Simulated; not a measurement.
# Ni4Sb4, r2SCAN: a self-consistent calculation at fixed positions

Program: an electronic-structure code (development build), plane waves with its own PAW datasets. The cell is a known structure type with other elements put in, at an estimated volume. It was generated, and needn't be a real material.

## Input

Lengths are in Å, energies in eV and positions fractional. Keys for the starting density, mixing and convergence are left out.

```yaml
crystal:
  lattice:
    - [6.161605, 0.0, 0.0]
    - [0.0, 5.790916, 0.0]
    - [0.0, 0.0, 3.771101]
  atoms:
    - { symbol: Ni, position: [0.192, 0.01, 0.25] }
    - { symbol: Ni, position: [0.808, 0.99, 0.75] }
    - { symbol: Ni, position: [0.692, 0.49, 0.75] }
    - { symbol: Ni, position: [0.308, 0.51, 0.25] }
    - { symbol: Sb, position: [0.59, 0.195, 0.25] }
    - { symbol: Sb, position: [0.41, 0.805, 0.75] }
    - { symbol: Sb, position: [0.09, 0.305, 0.75] }
    - { symbol: Sb, position: [0.91, 0.695, 0.25] }
kpoints:
  mp_grid: { grid: [3, 3, 5], shift: [0.0, 0.5, 0.5] }
magnetization:
  spin_polarized: false
scf:
  occupations: { method: fermi_dirac, width: 0.0616 }
  lower_state_search: "off"
hamiltonian:
  pseudopotentials: { kind: paw }
  xc: r2scan
basis:
  ecutwfc: 500
```

## Result

- Free energy: -49378.2608 eV per cell, -6172.2826 eV per atom (its zero depends on the PAW datasets)
- Energy extrapolated to zero smearing: -49378.2308 eV per cell
- Valence electrons: 132
- k-points at the start of the run: 12
- Spin: not polarised

Electrons near each atom are the smooth valence density's integral over a sphere (radii in Å: Ni 1.38, Sb 1.40). The spheres may overlap, only waves up to 11 Å⁻¹ are summed, and the values aren't ionic charges.

| Atom | Electrons |
|---|---|
| Ni 1 | 17.85 |
| Ni 2 | 17.85 |
| Ni 3 | 17.85 |
| Ni 4 | 17.85 |
| Sb 5 | 13.31 |
| Sb 6 | 13.31 |
| Sb 7 | 13.31 |
| Sb 8 | 13.31 |

Long-wave Fourier components of the smooth valence density, as its integral over the cell times exp(-iG·r), in electrons:

| h k l | d, Å | Re | Im |
|---|---|---|---|
| 1 1 0 | 4.220 | 9.33 | 0.00 |
| 1 -1 0 | 4.220 | 9.33 | 0.00 |
| 1 0 1 | 3.216 | -32.7 | 0.00 |
| 1 0 -1 | 3.216 | 32.7 | 0.00 |
| 2 0 0 | 3.081 | -25.9 | 0.00 |
| 0 2 0 | 2.896 | 26.8 | 0.00 |
| 1 1 1 | 2.812 | 25.5 | 0.00 |
| 1 1 -1 | 2.812 | -25.5 | 0.00 |
| 1 -1 1 | 2.812 | -25.5 | 0.00 |
| 1 -1 -1 | 2.812 | 25.5 | 0.00 |
| 2 1 0 | 2.720 | -29.9 | 0.00 |
| 2 -1 0 | 2.720 | 29.9 | 0.00 |
| 1 2 0 | 2.620 | 4.86 | 0.00 |
| 1 -2 0 | 2.620 | -4.86 | 0.00 |

This state isn't known to be the ground state.
